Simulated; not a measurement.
# Ru2Sb4, r2SCAN: a self-consistent calculation at fixed positions

Program: an electronic-structure code (development build), plane waves with its own PAW datasets. The cell is a known structure type with other elements put in, at an estimated volume. It was generated, and needn't be a real material.

## Input

Lengths are in Å, energies in eV and positions fractional. Keys for the starting density, mixing and convergence are left out.

```yaml
crystal:
  lattice:
    - [5.889747, 0.0, 0.0]
    - [0.0, 6.70953, 0.0]
    - [0.0, 0.0, 3.221082]
  atoms:
    - { symbol: Ru, position: [0.0, 0.0, 0.0] }
    - { symbol: Ru, position: [0.5, 0.5, 0.5] }
    - { symbol: Sb, position: [0.17, 0.3666, 0.0] }
    - { symbol: Sb, position: [0.83, 0.6334, 0.0] }
    - { symbol: Sb, position: [0.67, 0.1334, 0.5] }
    - { symbol: Sb, position: [0.33, 0.8666, 0.5] }
kpoints:
  mp_grid: { grid: [3, 3, 6], shift: [0.0, 0.5, 0.0] }
magnetization:
  spin_polarized: false
scf:
  occupations: { method: fermi_dirac }
  lower_state_search: "off"
hamiltonian:
  pseudopotentials: { kind: paw }
  xc: r2scan
basis:
  ecutwfc: 500
```

## Result

- Free energy: -37779.3166 eV per cell, -6296.5528 eV per atom (its zero depends on the PAW datasets)
- Energy extrapolated to zero smearing: -37779.3082 eV per cell
- Valence electrons: 92
- k-points at the start of the run: 16
- Spin: not polarised

Electrons near each atom are the smooth valence density's integral over a sphere (radii in Å: Ru 1.40, Sb 1.40). The spheres may overlap, only waves up to 11 Å⁻¹ are summed, and the values aren't ionic charges.

| Atom | Electrons |
|---|---|
| Ru 1 | 15.27 |
| Ru 2 | 15.27 |
| Sb 3 | 13.27 |
| Sb 4 | 13.27 |
| Sb 5 | 13.27 |
| Sb 6 | 13.27 |

Long-wave Fourier components of the smooth valence density, as its integral over the cell times exp(-iG·r), in electrons:

| h k l | d, Å | Re | Im |
|---|---|---|---|
| 1 1 0 | 4.426 | 10.5 | 0.00 |
| 1 -1 0 | 4.426 | 10.5 | 0.00 |
| 0 2 0 | 3.355 | 17.1 | 0.00 |
| 2 0 0 | 2.945 | 0.25 | 0.00 |
| 1 2 0 | 2.915 | 30.0 | 0.00 |
| 1 -2 0 | 2.915 | -30.0 | 0.00 |
| 0 1 1 | 2.904 | -4.30 | 0.00 |
| 0 1 -1 | 2.904 | -4.30 | 0.00 |
| 1 0 1 | 2.826 | 34.7 | 0.00 |
| 1 0 -1 | 2.826 | 34.7 | 0.00 |
| 2 1 0 | 2.697 | -20.3 | 0.00 |
| 2 -1 0 | 2.697 | 20.3 | 0.00 |
| 1 1 1 | 2.604 | -20.4 | 0.00 |
| 1 1 -1 | 2.604 | -20.4 | 0.00 |

This state isn't known to be the ground state.
